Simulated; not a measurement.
# Cs2Cr2Cl6, a composed functional: a self-consistent calculation at fixed positions

Program: an electronic-structure code (development build), plane waves with its own PAW datasets. The cell is a crystal's, with a point defect. It was generated, and needn't be a real material.

## Input

Lengths are in Å, energies in eV and positions fractional. Keys for the starting density, mixing and convergence are left out.

```yaml
crystal:
  lattice:
    - [3.62242, 6.232528, 0.082096]
    - [-3.794793, 6.332048, 0.086789]
    - [-0.004025, 0.083638, 6.194928]
  atoms:
    - { symbol: Cs, position: [0.328009, 0.333669, 0.765501] }
    - { symbol: Cs, position: [0.668999, 0.65642, 0.232002] }
    - { symbol: Cr, position: [0.003049, 0.034484, 0.998879] }
    - { symbol: Cl, position: [0.012826, 0.003168, 0.489554] }
    - { symbol: Cl, position: [0.170254, 0.68842, 0.274299] }
    - { symbol: Cr, position: [0.3003, 0.838101, 0.782989] }
    - { symbol: Cl, position: [0.14975, 0.156242, 0.291409] }
    - { symbol: Cl, position: [0.825721, 0.312186, 0.802044] }
    - { symbol: Cl, position: [0.68272, 0.16254, 0.274982] }
    - { symbol: Cl, position: [0.837004, 0.849683, 0.772427] }
kpoints:
  mp_grid: { grid: [3, 3, 3], shift: [0.5, 0.5, 0.5] }
magnetization:
  spin_polarized: false
scf:
  occupations: { method: fermi_dirac, width: 0.0287 }
  lower_state_search: "off"
hamiltonian:
  pseudopotentials: { kind: paw }
  xc:
    exchange: { pbe: { weight: 1.0, kappa: 0.765, mu: 0.2058 } }
    correlation: { pbe: { weight: 1.0, beta: 0.048 } }
basis:
  ecutwfc: 420
```

## Result

- Free energy: -24559.6616 eV per cell, -2455.9662 eV per atom (its zero depends on the PAW datasets)
- Energy extrapolated to zero smearing: -24559.6456 eV per cell
- Valence electrons: 88
- k-points at the start of the run: 14
- Spin: not polarised

Electrons near each atom are the smooth valence density's integral over a sphere (radii in Å: Cs 1.40, Cr 1.40, Cl 1.28). The spheres may overlap, only waves up to 11 Å⁻¹ are summed, and the values aren't ionic charges.

| Atom | Electrons |
|---|---|
| Cs 1 | 6.67 |
| Cs 2 | 6.68 |
| Cr 3 | 13.26 |
| Cl 4 | 6.29 |
| Cl 5 | 6.20 |
| Cr 6 | 12.94 |
| Cl 7 | 6.23 |
| Cl 8 | 6.29 |
| Cl 9 | 6.21 |
| Cl 10 | 6.15 |

Long-wave Fourier components of the smooth valence density, as its integral over the cell times exp(-iG·r), in electrons:

| h k l | d, Å | Re | Im |
|---|---|---|---|
| 0 1 0 | 6.462 | 23.2 | 2.30 |
| 1 0 0 | 6.311 | 18.0 | -6.79 |
| 1 1 0 | 6.279 | 26.3 | -8.09 |
| 0 0 1 | 6.193 | 10.0 | 5.81 |
| 0 1 1 | 4.504 | 1.78 | 3.55 |
| 1 1 1 | 4.470 | 9.38 | -1.39 |
| 1 0 1 | 4.449 | 12.5 | -0.65 |
| 0 1 -1 | 4.439 | 9.54 | -3.89 |
| 1 0 -1 | 4.392 | -1.64 | 2.71 |
| 1 1 -1 | 4.351 | 5.03 | -8.00 |
| 1 -1 0 | 3.708 | 8.19 | -0.25 |
| 1 2 0 | 3.688 | 19.7 | -3.45 |
| 2 1 0 | 3.604 | 8.40 | -6.84 |
| 0 2 0 | 3.231 | -4.62 | 1.17 |

This state isn't known to be the ground state.
